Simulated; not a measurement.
# NS2Cl6Sb, PBE: a self-consistent calculation at fixed positions

Program: an electronic-structure code (development build), plane waves with its own PAW datasets. The cell matches entry 4344270 of the Crystallography Open Database, at 1.009 times its volume per atom.

## Input

Lengths are in Å, energies in eV and positions fractional. Keys for the starting density, mixing and convergence are left out.

```yaml
crystal:
  lattice:
    - [0.0, 0.0, 7.091441]
    - [4.6636, -4.000094, 3.54572]
    - [4.6636, 4.000094, -3.54572]
  atoms:
    - { symbol: "N", position: [0.0, 0.5, 0.5] }
    - { symbol: S, position: [0.1834, 0.3166, 0.6834] }
    - { symbol: S, position: [0.8166, 0.6834, 0.3166] }
    - { symbol: Cl, position: [0.2947, 0.7053, 0.2947] }
    - { symbol: Cl, position: [0.7053, 0.2947, 0.7053] }
    - { symbol: Sb, position: [0.0, 0.0, 0.0] }
    - { symbol: Cl, position: [0.2389, 0.1778, 0.1778] }
    - { symbol: Cl, position: [0.2389, 0.8222, 0.8222] }
    - { symbol: Cl, position: [0.7611, 0.1778, 0.1778] }
    - { symbol: Cl, position: [0.7611, 0.8222, 0.8222] }
kpoints:
  mp_grid: { grid: [4, 3, 3], shift: [0.0, 0.0, 0.0] }
magnetization:
  spin_polarized: false
scf:
  occupations: { method: fermi_dirac }
  lower_state_search: "off"
hamiltonian:
  pseudopotentials: { kind: paw }
  xc: pbe
basis:
  ecutwfc: 420
```

## Result

- Free energy: -15152.6501 eV per cell, -1515.2650 eV per atom (its zero depends on the PAW datasets)
- Energy extrapolated to zero smearing: -15152.6501 eV per cell
- Valence electrons: 74
- k-points at the start of the run: 14
- Spin: not polarised

Electrons near each atom are the smooth valence density's integral over a sphere (radii in Å: N 1.02, S 1.32, Cl 1.28, Sb 1.40). The spheres may overlap, only waves up to 11 Å⁻¹ are summed, and the values aren't ionic charges.

| Atom | Electrons |
|---|---|
| N 1 | 5.52 |
| S 2 | 5.93 |
| S 3 | 5.93 |
| Cl 4 | 6.22 |
| Cl 5 | 6.22 |
| Sb 6 | 13.30 |
| Cl 7 | 6.22 |
| Cl 8 | 6.22 |
| Cl 9 | 6.22 |
| Cl 10 | 6.22 |

Long-wave Fourier components of the smooth valence density, as its integral over the cell times exp(-iG·r), in electrons:

| h k l | d, Å | Re | Im |
|---|---|---|---|
| 0 0 1 | 6.072 | 11.4 | 0.00 |
| 0 1 0 | 6.072 | 11.4 | 0.00 |
| 1 0 -1 | 5.645 | 11.1 | 0.00 |
| 1 1 0 | 5.645 | 11.1 | 0.00 |
| 1 0 0 | 5.307 | 18.4 | 0.00 |
| 1 1 -1 | 5.307 | 18.4 | 0.00 |
| 0 1 1 | 4.664 | 21.0 | 0.00 |
| 0 1 -1 | 4.000 | 20.3 | 0.00 |
| 2 1 -1 | 3.546 | 11.1 | 0.00 |
| 1 0 -2 | 3.503 | 12.8 | 0.00 |
| 1 1 1 | 3.503 | 12.8 | 0.00 |
| 1 2 0 | 3.503 | 12.8 | 0.00 |
| 1 -1 -1 | 3.503 | 12.8 | 0.00 |
| 1 1 -2 | 3.264 | 3.23 | 0.00 |

This state isn't known to be the ground state.
